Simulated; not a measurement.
# Ga2B2O6, PBE: a self-consistent calculation at fixed positions

Program: an electronic-structure code (development build), plane waves with its own PAW datasets. The cell is strained, with displaced atoms. It was generated, and needn't be a real material.

## Input

Lengths are in Å, energies in eV and positions fractional. Keys for the starting density, mixing and convergence are left out.

```yaml
crystal:
  lattice:
    - [2.38049, 3.804912, 0.032587]
    - [-2.311986, 3.765361, -0.020637]
    - [0.032278, -2.516281, 4.642556]
  atoms:
    - { symbol: Ga, position: [0.969001, 0.014077, 0.986102] }
    - { symbol: Ga, position: [0.494526, 0.51681, 0.511891] }
    - { symbol: B, position: [0.25709, 0.240005, 0.747706] }
    - { symbol: B, position: [0.749665, 0.732555, 0.22573] }
    - { symbol: O, position: [0.547338, 0.953593, 0.746696] }
    - { symbol: O, position: [0.230395, 0.567855, 0.748832] }
    - { symbol: O, position: [0.946943, 0.222332, 0.731115] }
    - { symbol: O, position: [0.441308, 0.049929, 0.258696] }
    - { symbol: O, position: [0.782353, 0.427053, 0.259478] }
    - { symbol: O, position: [0.061508, 0.757729, 0.249565] }
kpoints:
  mp_grid: { grid: [5, 5, 4], shift: [0.0, 0.0, 0.0] }
magnetization:
  spin_polarized: false
scf:
  occupations: { method: fermi_dirac }
  lower_state_search: "off"
hamiltonian:
  pseudopotentials: { kind: paw }
  xc: pbe
basis:
  ecutwfc: 420
```

## Result

- Free energy: -11287.2194 eV per cell, -1128.7219 eV per atom (its zero depends on the PAW datasets)
- Energy extrapolated to zero smearing: -11287.2194 eV per cell
- Valence electrons: 68
- k-points at the start of the run: 51
- Spin: not polarised

Electrons near each atom are the smooth valence density's integral over a sphere (radii in Å: Ga 1.40, B 1.15, O 0.95). The spheres may overlap, only waves up to 11 Å⁻¹ are summed, and the values aren't ionic charges.

| Atom | Electrons |
|---|---|
| Ga 1 | 13.34 |
| Ga 2 | 12.93 |
| B 3 | 5.30 |
| B 4 | 4.90 |
| O 5 | 6.02 |
| O 6 | 5.94 |
| O 7 | 5.95 |
| O 8 | 5.85 |
| O 9 | 5.96 |
| O 10 | 5.92 |

Long-wave Fourier components of the smooth valence density, as its integral over the cell times exp(-iG·r), in electrons:

| h k l | d, Å | Re | Im |
|---|---|---|---|
| 0 0 1 | 4.646 | -1.13 | 1.66 |
| 1 0 0 | 3.884 | 1.34 | 0.91 |
| 0 1 0 | 3.788 | 1.60 | -0.04 |
| 1 1 -1 | 3.650 | 0.97 | 0.39 |
| 0 1 -1 | 3.468 | 13.5 | -1.78 |
| 1 0 -1 | 3.450 | 13.0 | 2.39 |
| 1 1 0 | 3.330 | 13.5 | 0.04 |
| 1 0 1 | 2.661 | 20.7 | 1.39 |
| 0 1 1 | 2.592 | 20.2 | -0.11 |
| 1 1 -2 | 2.560 | 20.6 | 0.56 |
| 1 -1 0 | 2.345 | 4.62 | 3.27 |
| 0 0 2 | 2.323 | -8.06 | -0.31 |
| 0 1 -2 | 2.298 | -1.10 | -2.08 |
| 1 0 -2 | 2.268 | -1.00 | 0.23 |

This state isn't known to be the ground state.
